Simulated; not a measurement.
# Rh4V4, PBE0: a self-consistent calculation at fixed positions

Program: an electronic-structure code (development build), plane waves with its own PAW datasets. The cell is strained, with displaced atoms. It was generated, and needn't be a real material.

## Input

Lengths are in Å, energies in eV and positions fractional. Keys for the starting density, mixing and convergence are left out.

```yaml
crystal:
  lattice:
    - [2.788863, 0.011968, -3.686697]
    - [-0.004941, 5.453528, -0.022082]
    - [2.768652, -0.01691, 3.671243]
  atoms:
    - { symbol: Rh, position: [0.982591, 0.000657, 0.97385] }
    - { symbol: Rh, position: [0.972698, 0.487935, 0.992759] }
    - { symbol: Rh, position: [0.504018, 0.015403, 0.477002] }
    - { symbol: Rh, position: [0.512133, 0.477294, 0.505679] }
    - { symbol: V, position: [0.96633, 0.22762, 0.488549] }
    - { symbol: V, position: [0.973544, 0.724415, 0.510714] }
    - { symbol: V, position: [0.503538, 0.231762, 0.991227] }
    - { symbol: V, position: [0.486915, 0.71888, 0.015418] }
kpoints:
  mp_grid: { grid: [3, 2, 3], shift: [0, 0, 0] }
magnetization:
  spin_polarized: false
scf:
  occupations: { method: fermi_dirac }
hamiltonian:
  pseudopotentials: { kind: paw }
  xc: pbe0
basis:
  ecutwfc: 420
```

## Result

The hybrid ran on the mesh above. Its free energy and density were then corrected to a 4×4×4 mesh, by adding the change that a PBE run showed between the two meshes.

- Free energy: -37263.4594 eV per cell, -4657.9324 eV per atom (its zero depends on the PAW datasets)
- Valence electrons: 120
- k-points at the start of the run: 10
- Spin: not polarised

Electrons near each atom are the smooth valence density's integral over a sphere (radii in Å: Rh 1.40, V 1.40). The spheres may overlap, only waves up to 11 Å⁻¹ are summed, and the values aren't ionic charges.

| Atom | Electrons |
|---|---|
| Rh 1 | 16.53 |
| Rh 2 | 16.57 |
| Rh 3 | 16.60 |
| Rh 4 | 16.62 |
| V 5 | 12.45 |
| V 6 | 12.28 |
| V 7 | 12.40 |
| V 8 | 12.24 |

Long-wave Fourier components of the smooth valence density, as the integral over the cell of the density times exp(-iG·r), in electrons:

| h k l | d, Å | Re | Im |
|---|---|---|---|
| 0 1 0 | 5.453 | -0.99 | -4.84 |
| 1 0 0 | 4.447 | -0.57 | 8.53 |
| 0 0 1 | 4.423 | -0.05 | 0.89 |
| 1 0 -1 | 3.679 | 11.9 | -6.23 |
| 1 1 0 | 3.452 | 2.25 | 0.96 |
| 0 1 -1 | 3.446 | -0.66 | 2.45 |
| 1 -1 0 | 3.441 | -1.07 | -3.23 |
| 0 1 1 | 3.425 | -0.56 | 1.08 |
| 1 1 -1 | 3.061 | 3.54 | -5.93 |
| 1 -1 -1 | 3.038 | -1.90 | 0.22 |
| 1 0 1 | 2.779 | 8.57 | 1.85 |
| 0 2 0 | 2.727 | 9.53 | -6.97 |
| 1 -1 1 | 2.478 | 2.17 | 5.20 |
| 1 1 1 | 2.474 | -0.79 | -0.56 |

This state isn't known to be the ground state.
